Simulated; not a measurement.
# Cl8Sn4, PBE: a self-consistent calculation at fixed positions

Program: an electronic-structure code (development build), plane waves with its own PAW datasets. The cell is strained, with displaced atoms. It was generated, and needn't be a real material.

## Input

Lengths are in Å, energies in eV and positions fractional. Keys for the starting density, mixing and convergence are left out.

```yaml
crystal:
  lattice:
    - [7.833315, 0.01665, 0.012227]
    - [0.019671, 9.229894, 0.007164]
    - [0.006951, 0.003447, 4.450395]
  atoms:
    - { symbol: Cl, position: [0.027754, 0.842187, 0.202524] }
    - { symbol: Cl, position: [0.97551, 0.139311, 0.743355] }
    - { symbol: Cl, position: [0.53209, 0.640553, 0.271907] }
    - { symbol: Cl, position: [0.48314, 0.354641, 0.77397] }
    - { symbol: Cl, position: [0.643059, 0.083548, 0.285521] }
    - { symbol: Cl, position: [0.382892, 0.918636, 0.802027] }
    - { symbol: Cl, position: [0.147469, 0.428811, 0.254579] }
    - { symbol: Cl, position: [0.843386, 0.583256, 0.733313] }
    - { symbol: Sn, position: [0.232283, 0.077595, 0.260232] }
    - { symbol: Sn, position: [0.791194, 0.917121, 0.737733] }
    - { symbol: Sn, position: [0.726818, 0.453781, 0.199548] }
    - { symbol: Sn, position: [0.25954, 0.569636, 0.761683] }
kpoints:
  mp_grid: { grid: [3, 2, 4], shift: [0.0, 0.0, 0.0] }
magnetization:
  spin_polarized: false
scf:
  occupations: { method: fermi_dirac }
  lower_state_search: "off"
hamiltonian:
  pseudopotentials: { kind: paw }
  xc: pbe
basis:
  ecutwfc: 420
```

## Result

- Free energy: -32744.0036 eV per cell, -2728.6670 eV per atom (its zero depends on the PAW datasets)
- Energy extrapolated to zero smearing: -32744.0036 eV per cell
- Valence electrons: 112
- k-points at the start of the run: 14
- Spin: not polarised

Electrons near each atom are the smooth valence density's integral over a sphere (radii in Å: Cl 1.28, Sn 1.40). The spheres may overlap, only waves up to 11 Å⁻¹ are summed, and the values aren't ionic charges.

| Atom | Electrons |
|---|---|
| Cl 1 | 6.19 |
| Cl 2 | 6.21 |
| Cl 3 | 6.29 |
| Cl 4 | 6.20 |
| Cl 5 | 6.17 |
| Cl 6 | 6.17 |
| Cl 7 | 6.20 |
| Cl 8 | 6.24 |
| Sn 9 | 11.86 |
| Sn 10 | 11.95 |
| Sn 11 | 12.14 |
| Sn 12 | 11.92 |

Long-wave Fourier components of the smooth valence density, as the integral over the cell of the density times exp(-iG·r), in electrons:

| h k l | d, Å | Re | Im |
|---|---|---|---|
| 0 1 0 | 9.230 | -1.99 | 2.79 |
| 1 0 0 | 7.833 | 0.62 | 1.05 |
| 1 1 0 | 5.985 | 4.30 | 0.68 |
| 1 -1 0 | 5.960 | 9.90 | -2.24 |
| 0 2 0 | 4.615 | 32.8 | -2.79 |
| 0 0 1 | 4.450 | 3.73 | 0.48 |
| 0 1 1 | 4.011 | -13.8 | 1.49 |
| 0 1 -1 | 4.006 | 7.40 | -0.01 |
| 1 2 0 | 3.984 | -14.4 | 1.20 |
| 1 -2 0 | 3.969 | 13.3 | 1.01 |
| 2 0 0 | 3.917 | -22.8 | -0.08 |
| 1 0 1 | 3.875 | -1.70 | 1.15 |
| 1 0 -1 | 3.864 | 0.77 | -2.05 |
| 2 1 0 | 3.611 | -4.38 | 3.82 |

This state isn't known to be the ground state.
